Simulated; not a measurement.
# Be8Ge4Mg4, r2SCAN: a self-consistent calculation at fixed positions

Program: an electronic-structure code (development build), plane waves with its own PAW datasets. The cell is a known structure type with other elements put in, at an estimated volume. It was generated, and needn't be a real material.

## Input

Lengths are in Å, energies in eV and positions fractional. Keys for the starting density, mixing and convergence are left out.

```yaml
crystal:
  lattice:
    - [5.369234, 0.0, 0.0]
    - [0.0, 6.589999, 0.0]
    - [0.0, 0.0, 5.077107]
  atoms:
    - { symbol: Be, position: [0.04855, 0.09562, 0.3472] }
    - { symbol: Be, position: [0.95145, 0.90438, 0.8472] }
    - { symbol: Be, position: [0.45145, 0.59562, 0.8472] }
    - { symbol: Be, position: [0.54855, 0.40438, 0.3472] }
    - { symbol: Be, position: [0.10859, 0.65527, 0.4102] }
    - { symbol: Be, position: [0.89141, 0.34473, 0.9102] }
    - { symbol: Be, position: [0.39141, 0.15527, 0.9102] }
    - { symbol: Be, position: [0.60859, 0.84473, 0.4102] }
    - { symbol: Ge, position: [0.0693, 0.1249, 0.0] }
    - { symbol: Ge, position: [0.9307, 0.8751, 0.5] }
    - { symbol: Ge, position: [0.4307, 0.6249, 0.5] }
    - { symbol: Ge, position: [0.5693, 0.3751, 0.0] }
    - { symbol: Mg, position: [0.08448, 0.62255, 0.9866] }
    - { symbol: Mg, position: [0.91552, 0.37745, 0.4866] }
    - { symbol: Mg, position: [0.41552, 0.12255, 0.4866] }
    - { symbol: Mg, position: [0.58448, 0.87745, 0.9866] }
kpoints:
  mp_grid: { grid: [4, 3, 4], shift: [0.5, 0.0, 0.0] }
magnetization:
  spin_polarized: false
scf:
  occupations: { method: fermi_dirac, width: 0.0365 }
  lower_state_search: "off"
hamiltonian:
  pseudopotentials: { kind: paw }
  xc: r2scan
basis:
  ecutwfc: 500
```

## Result

- Free energy: -25624.3995 eV per cell, -1601.5250 eV per atom (its zero depends on the PAW datasets)
- Energy extrapolated to zero smearing: -25624.3849 eV per cell
- Valence electrons: 112
- k-points at the start of the run: 12
- Spin: not polarised

Electrons near each atom are the smooth valence density's integral over a sphere (radii in Å: Be 1.31, Ge 1.40, Mg 1.40). The spheres may overlap, only waves up to 11 Å⁻¹ are summed, and the values aren't ionic charges.

| Atom | Electrons |
|---|---|
| Be 1 | 3.44 |
| Be 2 | 3.44 |
| Be 3 | 3.44 |
| Be 4 | 3.44 |
| Be 5 | 3.28 |
| Be 6 | 3.28 |
| Be 7 | 3.28 |
| Be 8 | 3.28 |
| Ge 9 | 14.31 |
| Ge 10 | 14.31 |
| Ge 11 | 14.31 |
| Ge 12 | 14.31 |
| Mg 13 | 9.52 |
| Mg 14 | 9.52 |
| Mg 15 | 9.52 |
| Mg 16 | 9.52 |

Long-wave Fourier components of the smooth valence density, as its integral over the cell times exp(-iG·r), in electrons:

| h k l | d, Å | Re | Im |
|---|---|---|---|
| 1 1 0 | 4.162 | 10.8 | 0.00 |
| 1 -1 0 | 4.162 | 10.8 | 0.00 |
| 0 1 1 | 4.022 | -1.99 | -11.3 |
| 0 1 -1 | 4.022 | 1.99 | -11.3 |
| 0 2 0 | 3.295 | 0.93 | 0.00 |
| 1 1 1 | 3.219 | -0.94 | -2.04 |
| 1 1 -1 | 3.219 | 0.94 | -2.04 |
| 1 -1 1 | 3.219 | -0.94 | -2.04 |
| 1 -1 -1 | 3.219 | 0.94 | -2.04 |
| 1 2 0 | 2.808 | -31.7 | 0.00 |
| 1 -2 0 | 2.808 | 31.7 | 0.00 |
| 2 0 0 | 2.685 | 38.7 | 0.00 |
| 0 0 2 | 2.539 | 60.9 | 7.36 |
| 2 1 0 | 2.486 | -2.47 | 0.00 |

This state isn't known to be the ground state.
